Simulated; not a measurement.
# Gd2N2, PBE with spin-orbit coupling: a self-consistent calculation at fixed positions

Program: an electronic-structure code (development build), plane waves with its own PAW datasets. The cell is strained, with displaced atoms. It was generated, and needn't be a real material.

## Input

Lengths are in Å, energies in eV and positions fractional. Keys for the starting density, mixing and convergence are left out.

```yaml
crystal:
  lattice:
    - [-2.58495, 5.062443, 2.623149]
    - [2.431342, -0.019156, 2.507853]
    - [2.465656, 2.498309, -0.05347]
  atoms:
    - { symbol: Gd, position: [0.01675, 0.000635, 0.020447], spin: 7, spin_axis: [-0.41291, 0.80866, 0.41901] }
    - { symbol: Gd, position: [0.497204, 0.542271, 0.972035], spin: 7, spin_axis: [-0.41291, 0.80866, 0.41901] }
    - { symbol: "N", position: [0.237462, 0.702288, 0.538363] }
    - { symbol: "N", position: [0.76488, 0.249702, 0.470614] }
kpoints:
  mp_grid: { grid: [3, 6, 6], shift: [0.0, 0.0, 0.0] }
magnetization:
  noncollinear: true
  spin_orbit: true
scf:
  occupations: { method: fermi_dirac }
hamiltonian:
  pseudopotentials: { kind: paw_fr }
  xc: pbe
basis:
  ecutwfc: 420
```

## Result

- Free energy: -19458.6348 eV per cell, -4864.6587 eV per atom (its zero depends on the PAW datasets)
- Energy extrapolated to zero smearing: -19458.6326 eV per cell
- Valence electrons: 46
- k-points at the start of the run: 108
- Spin: spinor wavefunctions
- Total spin moment of the cell: about (0.5, 0.5, 13.9) μB

Electrons near each atom are the smooth valence density's integral over a sphere (radii in Å: Gd 1.40, N 1.02). The spheres may overlap, only waves up to 11 Å⁻¹ are summed, and the values aren't ionic charges. The spin moments are the program's own, under a smooth weight round each atom that overlaps its neighbours', so an atom can show some of a neighbour's spin and they needn't add up to the total.

| Atom | Electrons | Spin moment (x, y, z), μB |
|---|---|---|
| Gd 1 | 15.85 | 0.24, 0.25, 6.59 |
| Gd 2 | 15.76 | 0.24, 0.21, 6.63 |
| N 3 | 4.82 | 0.00, 0.00, 0.07 |
| N 4 | 4.73 | 0.00, 0.00, 0.02 |

Long-wave Fourier components of the smooth valence density, as its integral over the cell times exp(-iG·r), in electrons:

| h k l | d, Å | Re | Im |
|---|---|---|---|
| 1 0 0 | 5.947 | 0.76 | -1.84 |
| 0 1 0 | 3.043 | -0.68 | 2.59 |
| 1 0 1 | 3.036 | 0.85 | -4.49 |
| 2 0 0 | 2.974 | 13.6 | -1.71 |
| 0 1 1 | 2.961 | -0.48 | -0.51 |
| 0 0 1 | 2.937 | 13.5 | 0.68 |
| 1 -1 0 | 2.885 | 13.0 | 2.88 |
| 1 1 1 | 2.855 | 13.0 | -3.87 |
| 1 1 0 | 2.562 | 23.4 | -2.30 |
| 2 0 1 | 2.519 | 22.8 | -1.35 |
| 1 -1 -1 | 2.485 | 23.0 | 0.40 |
| 1 0 -1 | 2.357 | -1.46 | 1.47 |
| 2 1 1 | 2.307 | -0.99 | -2.29 |
| 2 -1 0 | 2.301 | 0.07 | -3.95 |

This state isn't known to be the ground state.
